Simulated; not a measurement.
# Hg3Se3As, PBE: a self-consistent calculation at fixed positions

Program: an electronic-structure code (development build), plane waves with its own PAW datasets. The cell is a known structure type with other elements put in, at an estimated volume. It was generated, and needn't be a real material.

## Input

Lengths are in Å, energies in eV and positions fractional. Keys for the starting density, mixing and convergence are left out.

```yaml
crystal:
  lattice:
    - [4.783817, 2.761935, 2.292229]
    - [-4.783817, 2.761935, 2.292229]
    - [0.0, -5.523879, 2.292229]
  atoms:
    - { symbol: Hg, position: [0.2052, 0.2052, 0.5896] }
    - { symbol: Hg, position: [0.5896, 0.2052, 0.2052] }
    - { symbol: Hg, position: [0.2052, 0.5896, 0.2052] }
    - { symbol: Se, position: [0.6532, 0.6532, 0.0376] }
    - { symbol: Se, position: [0.0376, 0.6532, 0.6532] }
    - { symbol: Se, position: [0.6532, 0.0376, 0.6532] }
    - { symbol: As, position: [0.745, 0.745, 0.745] }
kpoints:
  mp_grid: { grid: [4, 4, 4], shift: [0.0, 0.0, 0.0] }
magnetization:
  spin_polarized: false
scf:
  occupations: { method: fermi_dirac }
  lower_state_search: "off"
hamiltonian:
  pseudopotentials: { kind: paw }
  xc: pbe
basis:
  ecutwfc: 420
```

## Result

- Free energy: -62700.9749 eV per cell, -8957.2821 eV per atom (its zero depends on the PAW datasets)
- Energy extrapolated to zero smearing: -62700.9113 eV per cell
- Valence electrons: 123
- k-points at the start of the run: 13
- Spin: not polarised

Electrons near each atom are the smooth valence density's integral over a sphere (radii in Å: Hg 1.40, Se 1.40, As 1.40). The spheres may overlap, only waves up to 11 Å⁻¹ are summed, and the values aren't ionic charges.

| Atom | Electrons |
|---|---|
| Hg 1 | 18.50 |
| Hg 2 | 18.50 |
| Hg 3 | 18.50 |
| Se 4 | 15.12 |
| Se 5 | 15.12 |
| Se 6 | 15.12 |
| As 7 | 14.79 |

Long-wave Fourier components of the smooth valence density, as its integral over the cell times exp(-iG·r), in electrons:

| h k l | d, Å | Re | Im |
|---|---|---|---|
| 0 1 0 | 5.292 | -7.64 | 8.80 |
| 1 0 0 | 5.292 | -7.64 | 8.80 |
| 0 0 1 | 5.292 | -7.64 | 8.80 |
| 1 -1 0 | 4.784 | -2.39 | 0.00 |
| 0 1 -1 | 4.784 | -2.39 | 0.00 |
| 1 0 -1 | 4.784 | -2.39 | 0.00 |
| 1 1 -1 | 3.549 | 3.57 | 21.4 |
| 1 -1 1 | 3.549 | 3.57 | 21.4 |
| 1 -1 -1 | 3.549 | 3.57 | -21.4 |
| 0 1 1 | 3.176 | -26.3 | 28.0 |
| 1 0 1 | 3.176 | -26.3 | 28.0 |
| 1 1 0 | 3.176 | -26.3 | 28.0 |
| 1 -2 0 | 2.850 | 3.51 | -4.04 |
| 2 -1 0 | 2.850 | 3.51 | 4.04 |

This state isn't known to be the ground state.
